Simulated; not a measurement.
# Na2Tl2Pt, r2SCAN: a self-consistent calculation at fixed positions

Program: an electronic-structure code (development build), plane waves with its own PAW datasets. The cell is a known structure type with other elements put in, at an estimated volume. It was generated, and needn't be a real material.

## Input

Lengths are in Å, energies in eV and positions fractional. Keys for the starting density, mixing and convergence are left out.

```yaml
crystal:
  lattice:
    - [0.0, 3.669486, 0.0]
    - [5.394227, 0.0, 0.0]
    - [2.697113, 1.834743, -5.640114]
  atoms:
    - { symbol: Na, position: [0.32, 0.32, 0.36] }
    - { symbol: Na, position: [0.68, 0.68, 0.64] }
    - { symbol: Tl, position: [0.36, 0.86, 0.28] }
    - { symbol: Tl, position: [0.64, 0.14, 0.72] }
    - { symbol: Pt, position: [0.0, 0.0, 0.0] }
kpoints:
  mp_grid: { grid: [5, 4, 3], shift: [0.0, 0.0, 0.5] }
magnetization:
  spin_polarized: false
scf:
  occupations: { method: gaussian, width: 0.0587 }
  lower_state_search: "off"
hamiltonian:
  pseudopotentials: { kind: paw }
  xc: r2scan
basis:
  ecutwfc: 500
```

## Result

- Free energy: -38428.2419 eV per cell, -7685.6484 eV per atom (its zero depends on the PAW datasets)
- Energy extrapolated to zero smearing: -38428.2396 eV per cell
- Valence electrons: 62
- k-points at the start of the run: 31
- Spin: not polarised

Electrons near each atom are the smooth valence density's integral over a sphere (radii in Å: Na 1.40, Tl 1.40, Pt 1.40). The spheres may overlap, only waves up to 11 Å⁻¹ are summed, and the values aren't ionic charges.

| Atom | Electrons |
|---|---|
| Na 1 | 8.48 |
| Na 2 | 8.48 |
| Tl 3 | 11.77 |
| Tl 4 | 11.77 |
| Pt 5 | 17.53 |

Long-wave Fourier components of the smooth valence density, as its integral over the cell times exp(-iG·r), in electrons:

| h k l | d, Å | Re | Im |
|---|---|---|---|
| 0 0 1 | 5.640 | 1.27 | 0.00 |
| 0 1 0 | 4.866 | 20.9 | 0.00 |
| 0 1 1 | 4.866 | 20.9 | 0.00 |
| 1 0 0 | 3.490 | -3.61 | 0.00 |
| 1 0 1 | 3.490 | -3.61 | 0.00 |
| 0 1 2 | 3.085 | 11.6 | 0.00 |
| 0 1 -1 | 3.085 | 11.6 | 0.00 |
| 1 1 1 | 3.034 | 10.3 | 0.00 |
| 1 -1 0 | 3.034 | 10.3 | 0.00 |
| 0 0 2 | 2.820 | -3.86 | 0.00 |
| 0 2 1 | 2.697 | 34.6 | 0.00 |
| 1 1 0 | 2.672 | 3.96 | 0.00 |
| 1 1 2 | 2.672 | 3.95 | 0.00 |
| 1 -1 -1 | 2.672 | 3.95 | 0.00 |

This state isn't known to be the ground state.
